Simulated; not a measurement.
# Ba2S2F2LuZn2, a composed functional: a self-consistent calculation at fixed positions

Program: an electronic-structure code (development build), plane waves with its own PAW datasets. The cell is a stack of two films. It was generated, and needn't be a real material.

## Input

Lengths are in Å, energies in eV and positions fractional. Keys for the starting density, mixing and convergence are left out.

```yaml
crystal:
  lattice:
    - [6.980735, 0.002934, -0.016128]
    - [0.365051, 4.294862, 0.001376]
    - [-0.015866, 0.003403, 6.875281]
  atoms:
    - { symbol: Ba, position: [0.846005, 0.459469, 0.095082] }
    - { symbol: Ba, position: [0.294418, 0.912019, 0.308388] }
    - { symbol: S, position: [0.728518, 0.06795, 0.407765] }
    - { symbol: S, position: [0.538799, 0.321305, 0.584561] }
    - { symbol: F, position: [0.083038, 0.464612, 0.311648] }
    - { symbol: F, position: [0.071327, 0.962936, 0.027474] }
    - { symbol: Lu, position: [0.338057, 0.905788, 0.822103] }
    - { symbol: Zn, position: [0.580209, 0.433987, 0.817524] }
    - { symbol: Zn, position: [0.084689, 0.397517, 0.800691] }
kpoints:
  mp_grid: { grid: [3, 4, 3], shift: [0.5, 0.0, 0.0] }
magnetization:
  spin_polarized: false
scf:
  occupations: { method: fermi_dirac }
  lower_state_search: "off"
hamiltonian:
  pseudopotentials: { kind: paw }
  xc: { exchange: r2scan, correlation: pbe }
basis:
  ecutwfc: 500
```

## Result

- Free energy: -36751.0686 eV per cell, -4083.4521 eV per atom (its zero depends on the PAW datasets)
- Energy extrapolated to zero smearing: -36750.9908 eV per cell
- Valence electrons: 95
- k-points at the start of the run: 19
- Spin: not polarised

Electrons near each atom are the smooth valence density's integral over a sphere (radii in Å: Ba 1.40, S 1.32, F 0.96, Lu 1.40, Zn 1.40). The spheres may overlap, only waves up to 11 Å⁻¹ are summed, and the values aren't ionic charges.

| Atom | Electrons |
|---|---|
| Ba 1 | 7.59 |
| Ba 2 | 7.41 |
| S 3 | 5.49 |
| S 4 | 6.36 |
| F 5 | 6.79 |
| F 6 | 6.77 |
| Lu 7 | 22.95 |
| Zn 8 | 12.46 |
| Zn 9 | 11.21 |

Long-wave Fourier components of the smooth valence density, as its integral over the cell times exp(-iG·r), in electrons:

| h k l | d, Å | Re | Im |
|---|---|---|---|
| 1 0 0 | 6.955 | -3.70 | -20.6 |
| 0 0 1 | 6.875 | 17.0 | 21.9 |
| 1 0 -1 | 4.901 | -7.04 | 11.1 |
| 1 0 1 | 4.878 | 17.6 | -25.3 |
| 0 1 0 | 4.295 | 1.00 | -2.37 |
| 1 1 0 | 3.802 | 3.66 | -23.6 |
| 0 1 1 | 3.644 | 2.83 | 5.34 |
| 0 1 -1 | 3.641 | 1.91 | 5.07 |
| 1 -1 0 | 3.523 | -22.3 | -12.3 |
| 2 0 0 | 3.478 | 2.19 | -4.79 |
| 0 0 2 | 3.438 | -22.0 | 28.0 |
| 1 1 -1 | 3.329 | -9.03 | -21.4 |
| 1 1 1 | 3.325 | 18.8 | -11.9 |
| 1 -1 -1 | 3.139 | -7.78 | -5.04 |

This state isn't known to be the ground state.
